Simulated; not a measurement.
# Sb4Sc4Pd4, PBE: a self-consistent calculation at fixed positions

Program: an electronic-structure code (development build), plane waves with its own PAW datasets. The cell is a crystal's, with a point defect. It was generated, and needn't be a real material.

## Input

Lengths are in Å, energies in eV and positions fractional. Keys for the starting density, mixing and convergence are left out.

```yaml
crystal:
  lattice:
    - [6.751339, -0.07908, 0.008652]
    - [-0.049776, 4.317455, -0.06379]
    - [0.009993, -0.117051, 7.847864]
  atoms:
    - { symbol: Sb, position: [0.258066, 0.233563, 0.104606] }
    - { symbol: Sb, position: [0.237725, 0.745252, 0.598793] }
    - { symbol: Sc, position: [0.74991, 0.25312, 0.401377] }
    - { symbol: Sb, position: [0.739983, 0.74484, 0.884756] }
    - { symbol: Sc, position: [0.515883, 0.24309, 0.696602] }
    - { symbol: Sc, position: [0.990143, 0.733058, 0.206582] }
    - { symbol: Sb, position: [0.013797, 0.243346, 0.784874] }
    - { symbol: Sc, position: [0.484121, 0.755758, 0.314825] }
    - { symbol: Pd, position: [0.657368, 0.25523, 0.071203] }
    - { symbol: Pd, position: [0.853822, 0.74422, 0.575131] }
    - { symbol: Pd, position: [0.158489, 0.249429, 0.441678] }
    - { symbol: Pd, position: [0.354327, 0.747757, 0.941433] }
kpoints:
  mp_grid: { grid: [3, 4, 3], shift: [0.0, 0.0, 0.5] }
magnetization:
  spin_polarized: false
scf:
  occupations: { method: fermi_dirac }
  lower_state_search: "off"
hamiltonian:
  pseudopotentials: { kind: paw }
  xc: pbe
basis:
  ecutwfc: 420
```

## Result

- Free energy: -62377.3025 eV per cell, -5198.1085 eV per atom (its zero depends on the PAW datasets)
- Energy extrapolated to zero smearing: -62377.1607 eV per cell
- Valence electrons: 176
- k-points at the start of the run: 19
- Spin: not polarised

Electrons near each atom are the smooth valence density's integral over a sphere (radii in Å: Sb 1.40, Sc 1.40, Pd 1.40). The spheres may overlap, only waves up to 11 Å⁻¹ are summed, and the values aren't ionic charges.

| Atom | Electrons |
|---|---|
| Sb 1 | 13.37 |
| Sb 2 | 13.49 |
| Sc 3 | 9.82 |
| Sb 4 | 13.41 |
| Sc 5 | 9.57 |
| Sc 6 | 9.52 |
| Sb 7 | 13.14 |
| Sc 8 | 9.57 |
| Pd 9 | 17.43 |
| Pd 10 | 17.56 |
| Pd 11 | 17.56 |
| Pd 12 | 17.50 |

Long-wave Fourier components of the smooth valence density, as the integral over the cell of the density times exp(-iG·r), in electrons:

| h k l | d, Å | Re | Im |
|---|---|---|---|
| 0 0 1 | 7.845 | 0.44 | 7.21 |
| 1 0 0 | 6.750 | 2.96 | -4.12 |
| 1 0 1 | 5.122 | -26.5 | 8.59 |
| 1 0 -1 | 5.112 | -19.3 | -1.53 |
| 0 1 0 | 4.315 | -0.60 | 0.07 |
| 0 0 2 | 3.923 | 19.9 | -4.69 |
| 0 1 -1 | 3.829 | 14.8 | -2.75 |
| 0 1 1 | 3.735 | -13.8 | -2.39 |
| 1 -1 0 | 3.675 | 1.92 | 0.29 |
| 1 1 0 | 3.598 | -3.71 | -4.20 |
| 1 0 2 | 3.394 | -7.89 | -7.08 |
| 1 0 -2 | 3.389 | -2.02 | -2.33 |
| 2 0 0 | 3.375 | -22.7 | -1.23 |
| 1 -1 1 | 3.362 | -12.1 | 2.68 |

This state isn't known to be the ground state.
